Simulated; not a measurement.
# Ti2Ge2Cu2, r2SCAN: a self-consistent calculation at fixed positions

Program: an electronic-structure code (development build), plane waves with its own PAW datasets. The cell is a known structure type with other elements put in, at an estimated volume. It was generated, and needn't be a real material.

## Input

Lengths are in Å, energies in eV and positions fractional. Keys for the starting density, mixing and convergence are left out.

```yaml
crystal:
  lattice:
    - [3.409497, 0.0, 0.0]
    - [0.0, 3.409497, 0.0]
    - [0.0, 0.0, 7.564308]
  atoms:
    - { symbol: Ti, position: [0.25, 0.25, 0.24875] }
    - { symbol: Ti, position: [0.75, 0.75, 0.75125] }
    - { symbol: Ge, position: [0.75, 0.25, 0.0] }
    - { symbol: Ge, position: [0.25, 0.75, 0.0] }
    - { symbol: Cu, position: [0.25, 0.25, 0.61556] }
    - { symbol: Cu, position: [0.75, 0.75, 0.38444] }
kpoints:
  mp_grid: { grid: [5, 5, 3], shift: [0.5, 0.5, 0.0] }
magnetization:
  spin_polarized: false
scf:
  occupations: { method: gaussian, width: 0.1999 }
  lower_state_search: "off"
hamiltonian:
  pseudopotentials: { kind: paw }
  xc: r2scan
basis:
  ecutwfc: 500
```

## Result

- Free energy: -26875.7654 eV per cell, -4479.2942 eV per atom (its zero depends on the PAW datasets)
- Energy extrapolated to zero smearing: -26875.7259 eV per cell
- Valence electrons: 90
- k-points at the start of the run: 12
- Spin: not polarised

Electrons near each atom are the smooth valence density's integral over a sphere (radii in Å: Ti 1.40, Ge 1.40, Cu 1.40). The spheres may overlap, only waves up to 11 Å⁻¹ are summed, and the values aren't ionic charges.

| Atom | Electrons |
|---|---|
| Ti 1 | 11.18 |
| Ti 2 | 11.18 |
| Ge 3 | 13.70 |
| Ge 4 | 13.70 |
| Cu 5 | 18.49 |
| Cu 6 | 18.49 |

Long-wave Fourier components of the smooth valence density, as its integral over the cell times exp(-iG·r), in electrons:

| h k l | d, Å | Re | Im |
|---|---|---|---|
| 0 0 1 | 7.564 | -0.81 | 0.00 |
| 0 0 2 | 3.782 | 8.38 | 0.00 |
| 0 1 1 | 3.108 | 4.72 | 0.00 |
| 0 1 -1 | 3.108 | -4.72 | 0.00 |
| 1 0 1 | 3.108 | 4.72 | 0.00 |
| 1 0 -1 | 3.108 | -4.72 | 0.00 |
| 0 1 2 | 2.532 | -26.9 | 0.00 |
| 0 1 -2 | 2.532 | 26.9 | 0.00 |
| 1 0 2 | 2.532 | -26.9 | 0.00 |
| 1 0 -2 | 2.532 | 26.9 | 0.00 |
| 0 0 3 | 2.521 | 32.0 | 0.00 |
| 1 1 0 | 2.411 | -20.8 | 0.00 |
| 1 -1 0 | 2.411 | 20.8 | 0.00 |
| 1 1 1 | 2.297 | 34.9 | 0.00 |

This state isn't known to be the ground state.
